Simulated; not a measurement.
# Si2UPd2, r2SCAN: a self-consistent calculation at fixed positions

Program: an electronic-structure code (development build), plane waves with its own PAW datasets. The cell matches entry 1537977 of the Crystallography Open Database, at 1.049 times its volume per atom.

## Input

Lengths are in Å, energies in eV and positions fractional. Keys for the starting density, mixing and convergence are left out.

```yaml
crystal:
  lattice:
    - [-2.14911524, 2.14911524, 5.01612642]
    - [2.14911524, -2.14911524, 5.01612642]
    - [2.14911524, 2.14911524, -5.01612642]
  atoms:
    - { symbol: Si, position: [0.383, 0.383, 0.0] }
    - { symbol: Si, position: [0.617, 0.617, 0.0] }
    - { symbol: U, position: [0.0, 0.0, 0.0] }
    - { symbol: Pd, position: [0.75, 0.25, 0.5] }
    - { symbol: Pd, position: [0.25, 0.75, 0.5] }
kpoints:
  mp_grid: { grid: [5, 5, 6], shift: [0.5, 0.5, 0.5] }
magnetization:
  spin_polarized: true
scf:
  occupations: { method: fermi_dirac }
hamiltonian:
  pseudopotentials: { kind: paw }
  xc: r2scan
basis:
  ecutwfc: 500
```

## Result

- Free energy: -29352.3000 eV per cell, -5870.4600 eV per atom (its zero depends on the PAW datasets)
- Energy extrapolated to zero smearing: -29352.2429 eV per cell
- Valence electrons: 58
- k-points at the start of the run: 75 (the crystal's symmetry wasn't imposed)
- Spin: collinear
- Total spin moment of the cell: about 2.5 μB

Electrons near each atom are the smooth valence density's integral over a sphere (radii in Å: Si 1.40, U 1.40, Pd 1.40). The spheres may overlap, only waves up to 11 Å⁻¹ are summed, and the values aren't ionic charges. The spin moments are the program's own, from other spheres that don't overlap.

| Atom | Electrons | Spin moment, μB |
|---|---|---|
| Si 1 | 3.55 | -0.03 |
| Si 2 | 3.55 | -0.03 |
| U 3 | 10.76 | 2.47 |
| Pd 4 | 17.46 | -0.03 |
| Pd 5 | 17.46 | -0.03 |

Long-wave Fourier components of the smooth valence density, as the integral over the cell of the density times exp(-iG·r), in electrons:

| h k l | d, Å | Re | Im |
|---|---|---|---|
| 1 1 -1 | 5.016 | -20.3 | 0.00 |
| 0 1 0 | 3.951 | 4.97 | 0.00 |
| 0 1 -1 | 3.951 | 4.97 | 0.00 |
| 1 0 0 | 3.951 | 4.97 | 0.00 |
| 1 0 -1 | 3.951 | 4.97 | 0.00 |
| 0 0 1 | 3.039 | -15.8 | 0.00 |
| 1 -1 0 | 3.039 | -15.8 | 0.00 |
| 1 2 -2 | 2.639 | 5.09 | 0.00 |
| 1 2 -1 | 2.639 | 5.09 | 0.00 |
| 2 1 -2 | 2.639 | 5.09 | 0.00 |
| 2 1 -1 | 2.639 | 5.10 | 0.00 |
| 0 2 -1 | 2.599 | 24.9 | 0.00 |
| 1 1 0 | 2.599 | 24.9 | 0.00 |
| 1 1 -2 | 2.599 | 24.9 | 0.00 |

This state isn't known to be the ground state. An open f shell has many self-consistent states, and a run often ends in a higher one.
